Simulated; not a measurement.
# CoNbSn, r2SCAN: a self-consistent calculation at fixed positions

Program: an electronic-structure code (development build), plane waves with its own PAW datasets. The cell is disordered. It was generated, and needn't be a real material.

## Input

Lengths are in Å, energies in eV and positions fractional. Keys for the starting density, mixing and convergence are left out.

```yaml
crystal:
  lattice:
    - [3.590419, -0.609559, -0.006775]
    - [0.336565, 4.241197, 0.332001]
    - [0.218832, -0.199505, 3.610342]
  atoms:
    - { symbol: Co, position: [0.717326, 0.157256, 0.098438] }
    - { symbol: Nb, position: [0.787125, 0.723966, 0.610175] }
    - { symbol: Sn, position: [0.263654, 0.545638, 0.118678] }
kpoints:
  mp_grid: { grid: [5, 4, 5], shift: [0.0, 0.0, 0.5] }
magnetization:
  spin_polarized: false
scf:
  occupations: { method: fermi_dirac, width: 0.048 }
  lower_state_search: "off"
hamiltonian:
  pseudopotentials: { kind: paw }
  xc: r2scan
basis:
  ecutwfc: 500
```

## Result

- Free energy: -15731.1809 eV per cell, -5243.7270 eV per atom (its zero depends on the PAW datasets)
- Energy extrapolated to zero smearing: -15731.1711 eV per cell
- Valence electrons: 44
- k-points at the start of the run: 51
- Spin: not polarised

Electrons near each atom are the smooth valence density's integral over a sphere (radii in Å: Co 1.39, Nb 1.40, Sn 1.40). The spheres may overlap, only waves up to 11 Å⁻¹ are summed, and the values aren't ionic charges.

| Atom | Electrons |
|---|---|
| Co 1 | 16.75 |
| Nb 2 | 11.44 |
| Sn 3 | 12.78 |

Long-wave Fourier components of the smooth valence density, as the integral over the cell of the density times exp(-iG·r), in electrons:

| h k l | d, Å | Re | Im |
|---|---|---|---|
| 0 1 0 | 4.248 | -3.49 | -0.15 |
| 1 0 0 | 3.619 | -1.75 | 11.9 |
| 0 0 1 | 3.612 | 11.9 | -9.18 |
| 1 -1 0 | 2.887 | -7.13 | 9.83 |
| 0 1 1 | 2.799 | -7.46 | -10.9 |
| 0 1 -1 | 2.707 | 8.96 | -11.5 |
| 1 0 1 | 2.651 | -5.20 | 2.39 |
| 1 1 0 | 2.639 | 5.15 | 15.5 |
| 1 0 -1 | 2.472 | -1.82 | -2.25 |
| 1 -1 1 | 2.292 | -4.73 | 18.4 |
| 1 -1 -1 | 2.220 | -19.1 | -0.33 |
| 1 1 1 | 2.208 | 18.8 | 1.22 |
| 0 2 0 | 2.124 | -3.27 | -13.8 |
| 1 1 -1 | 2.062 | 2.87 | 17.0 |

This state isn't known to be the ground state. Spin polarisation was switched off, and a magnetic state may lie much lower.
